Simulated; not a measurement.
# FeBa15O16, PBE: a self-consistent calculation at fixed positions

Program: an electronic-structure code (development build), plane waves with its own PAW datasets. The cell is a crystal's, with a point defect. It was generated, and needn't be a real material.

## Input

Lengths are in Å, energies in eV and positions fractional. Keys for the starting density, mixing and convergence are left out.

```yaml
crystal:
  lattice:
    - [-5.60890478, 5.60890478, 5.60890478]
    - [5.60890478, -5.60890478, 5.60890478]
    - [5.60890478, 5.60890478, -5.60890478]
  atoms:
    - { symbol: Fe, position: [0.0, 0.0, 0.0], spin: 4.0 }
    - { symbol: Ba, position: [0.0, 0.25, 0.75] }
    - { symbol: Ba, position: [0.0, 0.5, 0.5] }
    - { symbol: Ba, position: [0.0, 0.75, 0.25] }
    - { symbol: Ba, position: [0.25, 0.0, 0.75] }
    - { symbol: Ba, position: [0.25, 0.25, 0.5] }
    - { symbol: Ba, position: [0.25, 0.5, 0.25] }
    - { symbol: Ba, position: [0.25, 0.75, 0.0] }
    - { symbol: Ba, position: [0.5, 0.0, 0.5] }
    - { symbol: Ba, position: [0.5, 0.25, 0.25] }
    - { symbol: Ba, position: [0.5, 0.5, 0.0] }
    - { symbol: Ba, position: [0.5, 0.75, 0.75] }
    - { symbol: Ba, position: [0.75, 0.0, 0.25] }
    - { symbol: Ba, position: [0.75, 0.25, 0.0] }
    - { symbol: Ba, position: [0.75, 0.5, 0.75] }
    - { symbol: Ba, position: [0.75, 0.75, 0.5] }
    - { symbol: O, position: [0.5, 0.5, 0.5] }
    - { symbol: O, position: [0.5, 0.75, 0.25] }
    - { symbol: O, position: [0.5, 0.0, 0.0] }
    - { symbol: O, position: [0.5, 0.25, 0.75] }
    - { symbol: O, position: [0.75, 0.5, 0.25] }
    - { symbol: O, position: [0.75, 0.75, 0.0] }
    - { symbol: O, position: [0.75, 0.0, 0.75] }
    - { symbol: O, position: [0.75, 0.25, 0.5] }
    - { symbol: O, position: [0.0, 0.5, 0.0] }
    - { symbol: O, position: [0.0, 0.75, 0.75] }
    - { symbol: O, position: [0.0, 0.0, 0.5] }
    - { symbol: O, position: [0.0, 0.25, 0.25] }
    - { symbol: O, position: [0.25, 0.5, 0.75] }
    - { symbol: O, position: [0.25, 0.75, 0.5] }
    - { symbol: O, position: [0.25, 0.0, 0.25] }
    - { symbol: O, position: [0.25, 0.25, 0.0] }
kpoints:
  mp_grid: { grid: [3, 3, 3], shift: [0.0, 0.0, 0.0] }
magnetization:
  spin_polarized: true
scf:
  occupations: { method: gaussian, width: 0.0269 }
hamiltonian:
  pseudopotentials: { kind: paw }
  xc: pbe
basis:
  ecutwfc: 420
total_charge: 2
```

## Result

- Free energy: -102852.8211 eV per cell, -3214.1507 eV per atom (its zero depends on the PAW datasets)
- Energy extrapolated to zero smearing: -102852.8192 eV per cell
- Valence electrons: 260
- k-points at the start of the run: 4
- Spin: collinear

Electrons near each atom are the smooth valence density's integral over a sphere (radii in Å: Fe 1.40, Ba 1.40, O 0.95). The spheres may overlap, only waves up to 11 Å⁻¹ are summed, and the values aren't ionic charges. The spin moments are the program's own, from other spheres that don't overlap.

| Atom | Electrons | Spin moment, μB |
|---|---|---|
| Fe 1 | 14.40 | 3.76 |
| Ba 2 | 7.37 | 0.00 |
| Ba 3 | 7.37 | 0.01 |
| Ba 4 | 7.37 | 0.00 |
| Ba 5 | 7.37 | 0.00 |
| Ba 6 | 7.37 | 0.00 |
| Ba 7 | 7.37 | 0.00 |
| Ba 8 | 7.37 | 0.00 |
| Ba 9 | 7.37 | 0.01 |
| Ba 10 | 7.37 | 0.00 |
| Ba 11 | 7.37 | 0.01 |
| Ba 12 | 7.37 | 0.00 |
| Ba 13 | 7.37 | 0.00 |
| Ba 14 | 7.37 | 0.00 |
| Ba 15 | 7.37 | 0.00 |
| Ba 16 | 7.37 | 0.00 |
| O 17 | 5.54 | 0.12 |
| O 18 | 5.54 | 0.08 |
| O 19 | 5.54 | 0.12 |
| O 20 | 5.54 | 0.08 |
| O 21 | 5.54 | 0.08 |
| O 22 | 5.49 | 0.20 |
| O 23 | 5.49 | 0.20 |
| O 24 | 5.54 | 0.08 |
| O 25 | 5.54 | 0.12 |
| O 26 | 5.49 | 0.20 |
| O 27 | 5.54 | 0.12 |
| O 28 | 5.49 | 0.20 |
| O 29 | 5.54 | 0.08 |
| O 30 | 5.54 | 0.08 |
| O 31 | 5.49 | 0.20 |
| O 32 | 5.49 | 0.20 |

Long-wave Fourier components of the smooth valence density, as its integral over the cell times exp(-iG·r), in electrons:

| h k l | d, Å | Re | Im |
|---|---|---|---|
| 0 0 1 | 7.932 | 6.61 | 0.00 |
| 0 1 0 | 7.932 | 6.61 | 0.00 |
| 0 1 -1 | 7.932 | 6.61 | 0.00 |
| 1 0 0 | 7.932 | 6.61 | 0.00 |
| 1 0 -1 | 7.932 | 6.61 | 0.00 |
| 1 -1 0 | 7.932 | 6.61 | 0.00 |
| 1 1 -1 | 5.609 | 6.93 | 0.00 |
| 1 -1 1 | 5.609 | 6.93 | 0.00 |
| 1 -1 -1 | 5.609 | 6.93 | 0.00 |
| 0 2 -1 | 4.580 | 7.44 | 0.00 |
| 1 1 0 | 4.580 | 7.44 | 0.00 |
| 1 1 -2 | 4.580 | 7.44 | 0.00 |
| 0 1 1 | 4.580 | 7.44 | 0.00 |
| 0 1 -2 | 4.580 | 7.44 | 0.00 |

This state isn't known to be the ground state.
